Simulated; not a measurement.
# B2Ru3Ce, PBE: a self-consistent calculation at fixed positions

Program: an electronic-structure code (development build), plane waves with its own PAW datasets. The cell is a known structure type with other elements put in, at an estimated volume. It was generated, and needn't be a real material.

## Input

Lengths are in Å, energies in eV and positions fractional. Keys for the starting density, mixing and convergence are left out.

```yaml
crystal:
  lattice:
    - [2.840822, 4.920446, 0.0]
    - [-2.840822, 4.920446, 0.0]
    - [0.0, 0.0, 3.135452]
  atoms:
    - { symbol: B, position: [0.3333, 0.3334, 0.0] }
    - { symbol: B, position: [0.6666, 0.6667, 0.0] }
    - { symbol: Ru, position: [0.5, 0.5, 0.5], spin: 2, spin_axis: [1.0, 0.0, 0.0] }
    - { symbol: Ru, position: [0.5, 0.0, 0.5], spin: 2, spin_axis: [-0.5, 0.86602, 0.0] }
    - { symbol: Ru, position: [0.0, 0.5, 0.5], spin: 2, spin_axis: [-0.49999, -0.86603, 0.0] }
    - { symbol: Ce, position: [0.0, 0.0, 0.0], spin: 1, spin_axis: [1.0, 1.0e-05, 0.0] }
kpoints:
  mp_grid: { grid: [4, 4, 6], shift: [0.0, 0.0, 0.0] }
magnetization:
  noncollinear: true
  spin_orbit: false
scf:
  occupations: { method: fermi_dirac }
hamiltonian:
  pseudopotentials: { kind: paw }
  xc: pbe
basis:
  ecutwfc: 420
```

## Result

- Free energy: -24526.0845 eV per cell, -4087.6808 eV per atom (its zero depends on the PAW datasets)
- Energy extrapolated to zero smearing: -24525.9824 eV per cell
- Valence electrons: 66
- k-points at the start of the run: 40
- Spin: spinor wavefunctions, with every site's spin moment under 0.01 μB

Electrons near each atom are the smooth valence density's integral over a sphere (radii in Å: B 1.15, Ru 1.40, Ce 1.40). The spheres may overlap, only waves up to 11 Å⁻¹ are summed, and the values aren't ionic charges.

| Atom | Electrons |
|---|---|
| B 1 | 2.90 |
| B 2 | 2.90 |
| Ru 3 | 15.27 |
| Ru 4 | 15.26 |
| Ru 5 | 15.26 |
| Ce 6 | 9.36 |

Long-wave Fourier components of the smooth valence density, as its integral over the cell times exp(-iG·r), in electrons:

| h k l | d, Å | Re | Im |
|---|---|---|---|
| 0 1 0 | 4.920 | -7.22 | 0.00 |
| 1 0 0 | 4.920 | -7.22 | 0.00 |
| 1 1 0 | 4.920 | -7.21 | 0.00 |
| 0 0 1 | 3.135 | -22.3 | 0.00 |
| 1 -1 0 | 2.841 | -2.76 | 0.00 |
| 1 2 0 | 2.841 | -2.76 | 0.00 |
| 2 1 0 | 2.841 | -2.76 | 0.00 |
| 0 1 1 | 2.644 | 10.9 | 0.00 |
| 0 1 -1 | 2.644 | 10.9 | 0.00 |
| 1 0 1 | 2.644 | 10.9 | 0.00 |
| 1 0 -1 | 2.644 | 10.9 | 0.00 |
| 1 1 1 | 2.644 | 10.9 | 0.00 |
| 1 1 -1 | 2.644 | 10.9 | 0.00 |
| 0 2 0 | 2.460 | 25.3 | 0.00 |

This state isn't known to be the ground state. An open f shell has many self-consistent states, and a run often ends in a higher one.
